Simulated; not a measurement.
# Pd10Ta5, a composed functional: a self-consistent calculation at fixed positions

Program: an electronic-structure code (development build), plane waves with its own PAW datasets. The system is an isolated atom, molecule or cluster in a periodic box.

## Input

Lengths are in Å, energies in eV and positions fractional. Keys for the starting density, mixing and convergence are left out.

```yaml
crystal:
  lattice:
    - [14.205065, 0.0, 0.0]
    - [0.0, 14.868276, 0.0]
    - [0.0, 0.0, 14.217143]
  atoms:
    - { symbol: Pd, position: [0.507154872, 0.673073695, 0.469878748] }
    - { symbol: Pd, position: [0.455880392, 0.611742766, 0.638499528] }
    - { symbol: Pd, position: [0.670697183, 0.566304692, 0.48265677] }
    - { symbol: Pd, position: [0.556762483, 0.562954501, 0.329023059] }
    - { symbol: Pd, position: [0.62076865, 0.514565515, 0.640956442] }
    - { symbol: Ta, position: [0.626497713, 0.685385998, 0.617622548] }
    - { symbol: Pd, position: [0.381438277, 0.487603077, 0.35478434] }
    - { symbol: Pd, position: [0.450522395, 0.437911035, 0.670976941] }
    - { symbol: Pd, position: [0.329302817, 0.428749017, 0.518247198] }
    - { symbol: Ta, position: [0.345751032, 0.604251078, 0.495746224] }
    - { symbol: Pd, position: [0.538347323, 0.384948303, 0.370982018] }
    - { symbol: Pd, position: [0.49277441, 0.32630545, 0.528125774] }
    - { symbol: Ta, position: [0.503424446, 0.500934187, 0.499330998] }
    - { symbol: Ta, position: [0.668165666, 0.396465252, 0.509155582] }
    - { symbol: Ta, position: [0.376379592, 0.314614002, 0.391200928] }
kpoints:
  mp_grid: { grid: [1, 1, 1], shift: [0.0, 0.0, 0.0] }
magnetization:
  spin_polarized: false
scf:
  occupations: { method: fermi_dirac }
  lower_state_search: "off"
hamiltonian:
  pseudopotentials: { kind: paw }
  xc: { exchange: { b88: 0.69, rpbe: 0.31 }, correlation: pbe }
basis:
  ecutwfc: 420
```

## Result

- Free energy: -119658.6379 eV per cell, -7977.2425 eV per atom (its zero depends on the PAW datasets)
- Energy extrapolated to zero smearing: -119658.3066 eV per cell
- Valence electrons: 245
- k-points at the start of the run: 1
- Spin: not polarised

Electrons near each atom are the smooth valence density's integral over a sphere (radii in Å: Pd 1.40, Ta 1.40). The spheres may overlap, only waves up to 11 Å⁻¹ are summed, and the values aren't ionic charges.

| Atom | Electrons |
|---|---|
| Pd 1 | 17.41 |
| Pd 2 | 17.41 |
| Pd 3 | 17.48 |
| Pd 4 | 17.20 |
| Pd 5 | 17.47 |
| Ta 6 | 11.00 |
| Pd 7 | 17.37 |
| Pd 8 | 17.22 |
| Pd 9 | 17.39 |
| Ta 10 | 11.15 |
| Pd 11 | 17.50 |
| Pd 12 | 17.45 |
| Ta 13 | 11.56 |
| Ta 14 | 11.07 |
| Ta 15 | 11.10 |

Long-wave Fourier components of the smooth valence density, as its integral over the cell times exp(-iG·r), in electrons:

| h k l | d, Å | Re | Im |
|---|---|---|---|
| 0 1 0 | 14.868 | -186 | -0.35 |
| 0 0 1 | 14.217 | -188 | 1.15 |
| 1 0 0 | 14.205 | -189 | 1.32 |
| 0 1 1 | 10.275 | 126 | 0.45 |
| 0 1 -1 | 10.275 | 154 | 2.09 |
| 1 1 0 | 10.271 | 123 | -1.31 |
| 1 -1 0 | 10.271 | 159 | -1.32 |
| 1 0 1 | 10.049 | 132 | -1.75 |
| 1 0 -1 | 10.049 | 152 | -0.47 |
| 1 1 1 | 8.326 | -73.8 | 1.41 |
| 1 1 -1 | 8.326 | -106 | -0.15 |
| 1 -1 1 | 8.326 | -119 | 2.28 |
| 1 -1 -1 | 8.326 | -111 | 1.60 |
| 0 2 0 | 7.434 | 66.2 | -0.02 |

This state isn't known to be the ground state.
